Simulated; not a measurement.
# Eu4Zn2P4, PBE: a self-consistent calculation at fixed positions

Program: an electronic-structure code (development build), plane waves with its own PAW datasets. The cell is strained, with displaced atoms. It was generated, and needn't be a real material.

## Input

Lengths are in Å, energies in eV and positions fractional. Keys for the starting density, mixing and convergence are left out.

```yaml
crystal:
  lattice:
    - [4.123759, 0.042995, 0.060098]
    - [1.979932, -7.832527, 0.096597]
    - [-0.105025, 0.061018, -6.983724]
  atoms:
    - { symbol: Eu, position: [0.713696, 0.603449, 0.541279] }
    - { symbol: Eu, position: [0.297339, 0.410843, 0.030945] }
    - { symbol: Eu, position: [0.526359, 0.934612, 0.192094] }
    - { symbol: Eu, position: [0.48377, 0.064275, 0.69378] }
    - { symbol: Zn, position: [0.861442, 0.188934, 0.323371] }
    - { symbol: Zn, position: [0.049033, 0.834008, 0.859306] }
    - { symbol: P, position: [0.927349, 0.124392, 0.015571] }
    - { symbol: P, position: [0.049242, 0.882545, 0.481182] }
    - { symbol: P, position: [0.691984, 0.663767, 0.93738] }
    - { symbol: P, position: [0.320865, 0.343123, 0.439482] }
kpoints:
  mp_grid: { grid: [5, 3, 3], shift: [0.0, 0.5, 0.0] }
magnetization:
  spin_polarized: false
scf:
  occupations: { method: fermi_dirac }
  lower_state_search: "off"
hamiltonian:
  pseudopotentials: { kind: paw }
  xc: pbe
basis:
  ecutwfc: 420
```

## Result

- Free energy: -44709.9812 eV per cell, -4470.9981 eV per atom (its zero depends on the PAW datasets)
- Energy extrapolated to zero smearing: -44708.3151 eV per cell
- Valence electrons: 112
- k-points at the start of the run: 23
- Spin: not polarised

Electrons near each atom are the smooth valence density's integral over a sphere (radii in Å: Eu 1.40, Zn 1.40, P 1.39). The spheres may overlap, only waves up to 11 Å⁻¹ are summed, and the values aren't ionic charges.

| Atom | Electrons |
|---|---|
| Eu 1 | 14.77 |
| Eu 2 | 14.75 |
| Eu 3 | 14.91 |
| Eu 4 | 14.84 |
| Zn 5 | 11.55 |
| Zn 6 | 11.43 |
| P 7 | 4.74 |
| P 8 | 4.57 |
| P 9 | 4.61 |
| P 10 | 4.54 |

Long-wave Fourier components of the smooth valence density, as its integral over the cell times exp(-iG·r), in electrons:

| h k l | d, Å | Re | Im |
|---|---|---|---|
| 0 1 0 | 7.852 | 14.6 | 0.49 |
| 0 0 1 | 6.981 | 2.45 | -1.23 |
| 0 1 -1 | 5.263 | 12.3 | -0.06 |
| 0 1 1 | 5.172 | -10.5 | -0.97 |
| 1 0 0 | 4.008 | -11.4 | 5.97 |
| 1 1 0 | 3.966 | -12.5 | 5.26 |
| 0 2 0 | 3.926 | 10.8 | 1.18 |
| 1 0 -1 | 3.513 | -2.47 | -19.2 |
| 1 1 -1 | 3.499 | 8.22 | 21.1 |
| 0 0 2 | 3.490 | 4.17 | -4.30 |
| 0 2 -1 | 3.448 | -7.77 | 21.9 |
| 1 0 1 | 3.439 | 6.69 | -17.3 |
| 1 1 1 | 3.400 | -4.85 | 13.7 |
| 0 2 1 | 3.396 | 10.7 | 26.2 |

This state isn't known to be the ground state.
